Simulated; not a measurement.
# Si6Mo10, PBE: a self-consistent calculation at fixed positions

Program: an electronic-structure code (development build), plane waves with its own PAW datasets. The cell is strained, with displaced atoms. It was generated, and needn't be a real material.

## Input

Lengths are in Å, energies in eV and positions fractional. Keys for the starting density, mixing and convergence are left out.

```yaml
crystal:
  lattice:
    - [0.019187, -0.003284, 4.819258]
    - [4.749604, -4.763235, 2.431688]
    - [4.67469, 4.707508, -2.394018]
  atoms:
    - { symbol: Si, position: [0.250352, 0.997929, 0.99459] }
    - { symbol: Si, position: [0.75106, 0.000912, 0.001869] }
    - { symbol: Mo, position: [0.778992, 0.493706, 0.500436] }
    - { symbol: Mo, position: [0.280722, 0.494179, 0.514276] }
    - { symbol: Si, position: [0.678057, 0.487643, 0.832355] }
    - { symbol: Si, position: [0.125475, 0.166049, 0.473788] }
    - { symbol: Si, position: [0.328491, 0.484115, 0.144617] }
    - { symbol: Si, position: [0.863037, 0.836334, 0.493336] }
    - { symbol: Mo, position: [0.250434, 0.837015, 0.318533] }
    - { symbol: Mo, position: [0.098172, 0.708687, 0.836651] }
    - { symbol: Mo, position: [0.790026, 0.15308, 0.695073] }
    - { symbol: Mo, position: [0.923663, 0.317119, 0.148199] }
    - { symbol: Mo, position: [0.285229, 0.3062, 0.853214] }
    - { symbol: Mo, position: [0.415666, 0.868369, 0.699353] }
    - { symbol: Mo, position: [0.735947, 0.682889, 0.148187] }
    - { symbol: Mo, position: [0.575704, 0.145088, 0.2856] }
kpoints:
  mp_grid: { grid: [4, 3, 3], shift: [0.0, 0.5, 0.5] }
magnetization:
  spin_polarized: false
scf:
  occupations: { method: fermi_dirac }
  lower_state_search: "off"
hamiltonian:
  pseudopotentials: { kind: paw }
  xc: pbe
basis:
  ecutwfc: 420
```

## Result

- Free energy: -53378.8180 eV per cell, -3336.1761 eV per atom (its zero depends on the PAW datasets)
- Energy extrapolated to zero smearing: -53378.6738 eV per cell
- Valence electrons: 164
- k-points at the start of the run: 19
- Spin: not polarised

Electrons near each atom are the smooth valence density's integral over a sphere (radii in Å: Si 1.40, Mo 1.40). The spheres may overlap, only waves up to 11 Å⁻¹ are summed, and the values aren't ionic charges.

| Atom | Electrons |
|---|---|
| Si 1 | 4.34 |
| Si 2 | 4.23 |
| Mo 3 | 13.32 |
| Mo 4 | 13.32 |
| Si 5 | 4.28 |
| Si 6 | 4.24 |
| Si 7 | 4.21 |
| Si 8 | 4.19 |
| Mo 9 | 13.02 |
| Mo 10 | 13.07 |
| Mo 11 | 13.05 |
| Mo 12 | 13.22 |
| Mo 13 | 13.12 |
| Mo 14 | 13.08 |
| Mo 15 | 13.06 |
| Mo 16 | 13.11 |

Long-wave Fourier components of the smooth valence density, as its integral over the cell times exp(-iG·r), in electrons:

| h k l | d, Å | Re | Im |
|---|---|---|---|
| 0 1 0 | 6.718 | -9.58 | -1.42 |
| 0 0 1 | 6.640 | -8.42 | 1.49 |
| 0 1 -1 | 4.734 | 4.38 | -3.16 |
| 0 1 1 | 4.712 | 3.82 | -0.04 |
| 1 1 0 | 4.305 | 1.85 | -1.71 |
| 1 1 -1 | 4.297 | -0.35 | -2.83 |
| 1 0 0 | 4.293 | -0.25 | -1.67 |
| 1 0 -1 | 4.277 | -5.69 | -0.33 |
| 0 2 0 | 3.359 | -13.7 | 3.09 |
| 0 0 2 | 3.320 | -16.4 | -2.00 |
| 1 2 -1 | 3.195 | -19.8 | 4.99 |
| 1 2 0 | 3.195 | 18.0 | 2.08 |
| 1 -1 0 | 3.180 | -20.9 | -0.95 |
| 1 1 1 | 3.176 | -20.0 | 4.63 |

This state isn't known to be the ground state.
